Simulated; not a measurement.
# S4N4C4La2, a composed functional: a self-consistent calculation at fixed positions

Program: an electronic-structure code (development build), plane waves with its own PAW datasets. The cell is a known structure type with other elements put in, at an estimated volume. It was generated, and needn't be a real material.

## Input

Lengths are in Å, energies in eV and positions fractional. Keys for the starting density, mixing and convergence are left out.

```yaml
crystal:
  lattice:
    - [4.97511, 3.323293, 0.0]
    - [4.97511, -3.323293, 0.0]
    - [0.116553, 0.0, -8.14361]
  atoms:
    - { symbol: S, position: [0.7378, 0.8571, 0.32446] }
    - { symbol: S, position: [0.1429, 0.2622, 0.17554] }
    - { symbol: S, position: [0.2622, 0.1429, 0.67554] }
    - { symbol: S, position: [0.8571, 0.7378, 0.82446] }
    - { symbol: "N", position: [0.7714, 0.3418, 0.5504] }
    - { symbol: "N", position: [0.6582, 0.2286, 0.9496] }
    - { symbol: "N", position: [0.2286, 0.6582, 0.4496] }
    - { symbol: "N", position: [0.3418, 0.7714, 0.0504] }
    - { symbol: C, position: [0.9764, 0.256, 0.6015] }
    - { symbol: C, position: [0.744, 0.0236, 0.8985] }
    - { symbol: C, position: [0.0236, 0.744, 0.3985] }
    - { symbol: C, position: [0.256, 0.9764, 0.1015] }
    - { symbol: La, position: [0.59235, 0.40765, 0.25] }
    - { symbol: La, position: [0.40765, 0.59235, 0.75] }
kpoints:
  mp_grid: { grid: [3, 3, 3], shift: [0.0, 0.0, 0.0] }
magnetization:
  spin_polarized: false
scf:
  occupations: { method: fermi_dirac, width: 0.028 }
  lower_state_search: "off"
hamiltonian:
  pseudopotentials: { kind: paw }
  xc: { exchange: rpw86, correlation: vwn5 }
basis:
  ecutwfc: 420
```

## Result

- Free energy: -19104.8664 eV per cell, -1364.6333 eV per atom (its zero depends on the PAW datasets)
- Energy extrapolated to zero smearing: -19104.8564 eV per cell
- Valence electrons: 82
- k-points at the start of the run: 10
- Spin: not polarised

Electrons near each atom are the smooth valence density's integral over a sphere (radii in Å: S 1.32, N 1.02, C 1.06, La 1.40). The spheres may overlap, only waves up to 11 Å⁻¹ are summed, and the values aren't ionic charges.

| Atom | Electrons |
|---|---|
| S 1 | 5.60 |
| S 2 | 5.60 |
| S 3 | 5.60 |
| S 4 | 5.60 |
| N 5 | 5.31 |
| N 6 | 5.31 |
| N 7 | 5.31 |
| N 8 | 5.31 |
| C 9 | 4.64 |
| C 10 | 4.64 |
| C 11 | 4.64 |
| C 12 | 4.64 |
| La 13 | 8.13 |
| La 14 | 8.13 |

Long-wave Fourier components of the smooth valence density, as its integral over the cell times exp(-iG·r), in electrons:

| h k l | d, Å | Re | Im |
|---|---|---|---|
| 0 1 0 | 5.527 | -5.17 | 0.00 |
| 1 0 0 | 5.527 | -5.17 | 0.00 |
| 1 1 0 | 4.975 | 14.3 | 0.00 |
| 0 1 1 | 4.590 | 7.83 | 0.00 |
| 1 0 1 | 4.590 | -7.83 | 0.00 |
| 0 1 -1 | 4.556 | 7.69 | 0.00 |
| 1 0 -1 | 4.556 | -7.69 | 0.00 |
| 0 0 2 | 4.072 | -4.23 | 0.00 |
| 1 -1 0 | 3.323 | -2.08 | 0.00 |
| 0 1 2 | 3.291 | -7.37 | 0.00 |
| 1 0 2 | 3.291 | -7.37 | 0.00 |
| 0 1 -2 | 3.266 | 16.3 | 0.00 |
| 1 0 -2 | 3.266 | 16.3 | 0.00 |
| 1 1 2 | 3.173 | -13.7 | 0.00 |

This state isn't known to be the ground state.
